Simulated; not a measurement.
# Rb2CrCl4, PBE +U: a self-consistent calculation at fixed positions

Program: an electronic-structure code (development build), plane waves with its own PAW datasets. The cell is a slab in vacuum. It was generated, and needn't be a real material.

## Input

Lengths are in Å, energies in eV and positions fractional. Keys for the starting density, mixing and convergence are left out.

```yaml
crystal:
  lattice:
    - [7.318249, 0.0, 0.0]
    - [0.045439, 8.715482, 0.0]
    - [0.0, 0.0, 19.82531591]
  atoms:
    - { symbol: Rb, position: [0.061016, 0.393365, 0.52436525] }
    - { symbol: Rb, position: [0.560392, 0.761046, 0.44219233] }
    - { symbol: Cr, position: [0.56568, 0.172906, 0.57125526] }
    - { symbol: Cl, position: [0.798045, 0.803512, 0.53569242] }
    - { symbol: Cl, position: [0.284881, 0.83361, 0.53213889] }
    - { symbol: Cl, position: [0.800725, 0.313932, 0.42874474] }
    - { symbol: Cl, position: [0.293262, 0.310549, 0.43455652] }
kpoints:
  mp_grid: { grid: [3, 2, 1], shift: [0.0, 0.5, 0.0] }
magnetization:
  spin_polarized: false
scf:
  occupations: { method: fermi_dirac, width: 0.1205 }
  lower_state_search: "off"
hamiltonian:
  pseudopotentials: { kind: paw }
  xc: pbe
  hubbard: { projectors: atomic, sites: [{ species: Cr, l: d, u_eff: 4.59 }] }
efield:
  axis: 3
  dipole_correction: true
basis:
  ecutwfc: 420
```

## Result

- Free energy: -14226.5476 eV per cell, -2032.3639 eV per atom (its zero depends on the PAW datasets)
- Energy extrapolated to zero smearing: -14226.3777 eV per cell
- Valence electrons: 60
- k-points at the start of the run: 3
- Spin: not polarised

Electrons near each atom are the smooth valence density's integral over a sphere (radii in Å: Rb 1.40, Cr 1.40, Cl 1.28). The spheres may overlap, only waves up to 11 Å⁻¹ are summed, and the values aren't ionic charges.

| Atom | Electrons |
|---|---|
| Rb 1 | 7.56 |
| Rb 2 | 7.55 |
| Cr 3 | 12.37 |
| Cl 4 | 6.16 |
| Cl 5 | 6.11 |
| Cl 6 | 6.09 |
| Cl 7 | 6.13 |

Eigenvalues of the Hubbard occupation matrices (for one spin):

- Cr 3 3d: 0.00 0.01 0.29 0.99 0.99

Long-wave Fourier components of the smooth valence density, as its integral over the cell times exp(-iG·r), in electrons:

| h k l | d, Å | Re | Im |
|---|---|---|---|
| 0 0 1 | 19.825 | -55.5 | 1.19 |
| 0 0 2 | 9.913 | 43.1 | -2.60 |
| 0 1 0 | 8.716 | 0.91 | -8.52 |
| 0 1 1 | 7.979 | -0.25 | 11.7 |
| 0 1 -1 | 7.979 | -1.21 | 2.30 |
| 1 0 0 | 7.318 | -10.6 | 4.73 |
| 1 0 1 | 6.865 | 8.42 | -5.41 |
| 1 0 -1 | 6.865 | 9.83 | -2.49 |
| 0 0 3 | 6.608 | -26.5 | 4.28 |
| 0 1 2 | 6.545 | -0.70 | -11.1 |
| 0 1 -2 | 6.545 | 1.13 | 5.23 |
| 1 0 2 | 5.888 | -3.87 | 4.22 |
| 1 0 -2 | 5.888 | -6.35 | -0.47 |
| 1 1 0 | 5.619 | -11.0 | 2.88 |

A later search on this cell and these settings reached a state 3.3 meV per atom lower, so the state above isn't the ground state.
